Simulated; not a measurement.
# K2LiInF6, r2SCAN: a self-consistent calculation at fixed positions

Program: an electronic-structure code (development build), plane waves with its own PAW datasets. The cell is a known structure type with other elements put in, at an estimated volume. It was generated, and needn't be a real material.

## Input

Lengths are in Å, energies in eV and positions fractional. Keys for the starting density, mixing and convergence are left out.

```yaml
crystal:
  lattice:
    - [0.0, 4.057878, 4.057878]
    - [4.057878, 0.0, 4.057878]
    - [4.057878, 4.057878, 0.0]
  atoms:
    - { symbol: K, position: [0.25, 0.25, 0.25] }
    - { symbol: K, position: [0.75, 0.75, 0.75] }
    - { symbol: Li, position: [0.5, 0.5, 0.5] }
    - { symbol: In, position: [0.0, 0.0, 0.0] }
    - { symbol: F, position: [0.7689, 0.2311, 0.2311] }
    - { symbol: F, position: [0.2311, 0.7689, 0.2311] }
    - { symbol: F, position: [0.2311, 0.7689, 0.7689] }
    - { symbol: F, position: [0.7689, 0.2311, 0.7689] }
    - { symbol: F, position: [0.2311, 0.2311, 0.7689] }
    - { symbol: F, position: [0.7689, 0.7689, 0.2311] }
kpoints:
  mp_grid: { grid: [4, 4, 4], shift: [0.0, 0.0, 0.0] }
magnetization:
  spin_polarized: false
scf:
  occupations: { method: fermi_dirac }
  lower_state_search: "off"
hamiltonian:
  pseudopotentials: { kind: paw }
  xc: r2scan
basis:
  ecutwfc: 500
```

## Result

- Free energy: -13770.6356 eV per cell, -1377.0636 eV per atom (its zero depends on the PAW datasets)
- Energy extrapolated to zero smearing: -13770.6356 eV per cell
- Valence electrons: 76
- k-points at the start of the run: 8
- Spin: not polarised

Electrons near each atom are the smooth valence density's integral over a sphere (radii in Å: K 1.40, Li 1.40, In 1.40, F 0.96). The spheres may overlap, only waves up to 11 Å⁻¹ are summed, and the values aren't ionic charges.

| Atom | Electrons |
|---|---|
| K 1 | 7.83 |
| K 2 | 7.83 |
| Li 3 | 2.75 |
| In 4 | 13.31 |
| F 5 | 6.83 |
| F 6 | 6.83 |
| F 7 | 6.83 |
| F 8 | 6.83 |
| F 9 | 6.83 |
| F 10 | 6.83 |

Long-wave Fourier components of the smooth valence density, as its integral over the cell times exp(-iG·r), in electrons:

| h k l | d, Å | Re | Im |
|---|---|---|---|
| 0 0 1 | 4.686 | 12.2 | 0.00 |
| 0 1 0 | 4.686 | 12.2 | 0.00 |
| 1 0 0 | 4.686 | 12.2 | 0.00 |
| 1 1 1 | 4.686 | 12.2 | 0.00 |
| 0 1 1 | 4.058 | 11.6 | 0.00 |
| 1 0 1 | 4.058 | 11.6 | 0.00 |
| 1 1 0 | 4.058 | 11.6 | 0.00 |
| 0 1 -1 | 2.869 | 8.50 | 0.00 |
| 1 0 -1 | 2.869 | 8.50 | 0.00 |
| 1 1 2 | 2.869 | 8.50 | 0.00 |
| 1 2 1 | 2.869 | 8.50 | 0.00 |
| 1 -1 0 | 2.869 | 8.50 | 0.00 |
| 2 1 1 | 2.869 | 8.50 | 0.00 |
| 1 1 -1 | 2.447 | 3.55 | 0.00 |

This state isn't known to be the ground state.
